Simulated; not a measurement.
# Cs2Au2Te2, a composed functional: a self-consistent calculation at fixed positions

Program: an electronic-structure code (development build), plane waves with its own PAW datasets. The cell is strained, with displaced atoms. It was generated, and needn't be a real material.

## Input

Lengths are in Å, energies in eV and positions fractional. Keys for the starting density, mixing and convergence are left out.

```yaml
crystal:
  lattice:
    - [6.27117, -0.080826, -0.23915]
    - [-0.069323, 5.45098, 0.010472]
    - [-0.276153, 0.014098, 7.191584]
  atoms:
    - { symbol: Cs, position: [0.206716, 0.461499, 0.70555] }
    - { symbol: Cs, position: [0.758828, 0.51517, 0.293935] }
    - { symbol: Au, position: [0.979436, 0.023001, 0.998562] }
    - { symbol: Au, position: [0.499507, 0.013837, 0.00516] }
    - { symbol: Te, position: [0.239566, 0.024808, 0.292036] }
    - { symbol: Te, position: [0.754798, 0.996534, 0.662252] }
kpoints:
  mp_grid: { grid: [2, 2, 2], shift: [0, 0, 0] }
magnetization:
  spin_polarized: false
scf:
  occupations: { method: fermi_dirac }
hamiltonian:
  pseudopotentials: { kind: paw }
  xc: { preset: r2scan0, exx: 0.373 }
basis:
  ecutwfc: 500
```

## Result

The hybrid ran on the mesh above. Its free energy and density were then corrected to a 3×4×3 mesh, by adding the change that an r2SCAN run showed between the two meshes.

- Free energy: -51685.2111 eV per cell, -8614.2018 eV per atom (its zero depends on the PAW datasets)
- Valence electrons: 88
- k-points at the start of the run: 8
- Spin: not polarised

Electrons near each atom are the smooth valence density's integral over a sphere (radii in Å: Cs 1.40, Au 1.40, Te 1.40). The spheres may overlap, only waves up to 11 Å⁻¹ are summed, and the values aren't ionic charges.

| Atom | Electrons |
|---|---|
| Cs 1 | 6.67 |
| Cs 2 | 6.68 |
| Au 3 | 17.89 |
| Au 4 | 17.74 |
| Te 5 | 14.15 |
| Te 6 | 14.09 |

Long-wave Fourier components of the smooth valence density, as the integral over the cell of the density times exp(-iG·r), in electrons:

| h k l | d, Å | Re | Im |
|---|---|---|---|
| 0 0 1 | 7.176 | 19.4 | -2.02 |
| 1 0 0 | 6.256 | 3.37 | 2.42 |
| 0 1 0 | 5.450 | 46.9 | -6.44 |
| 1 0 -1 | 4.905 | 11.8 | -2.81 |
| 1 0 1 | 4.547 | -13.7 | -0.16 |
| 0 1 1 | 4.345 | 22.5 | -4.33 |
| 0 1 -1 | 4.335 | 23.4 | -1.48 |
| 1 -1 0 | 4.162 | 2.76 | 2.92 |
| 1 1 0 | 4.058 | -3.94 | 0.49 |
| 1 -1 -1 | 3.685 | 26.4 | 1.05 |
| 1 1 -1 | 3.607 | 27.8 | -2.07 |
| 0 0 2 | 3.588 | 5.63 | -5.00 |
| 1 -1 1 | 3.521 | -28.0 | -1.96 |
| 1 1 1 | 3.462 | -24.9 | -1.48 |

This state isn't known to be the ground state.
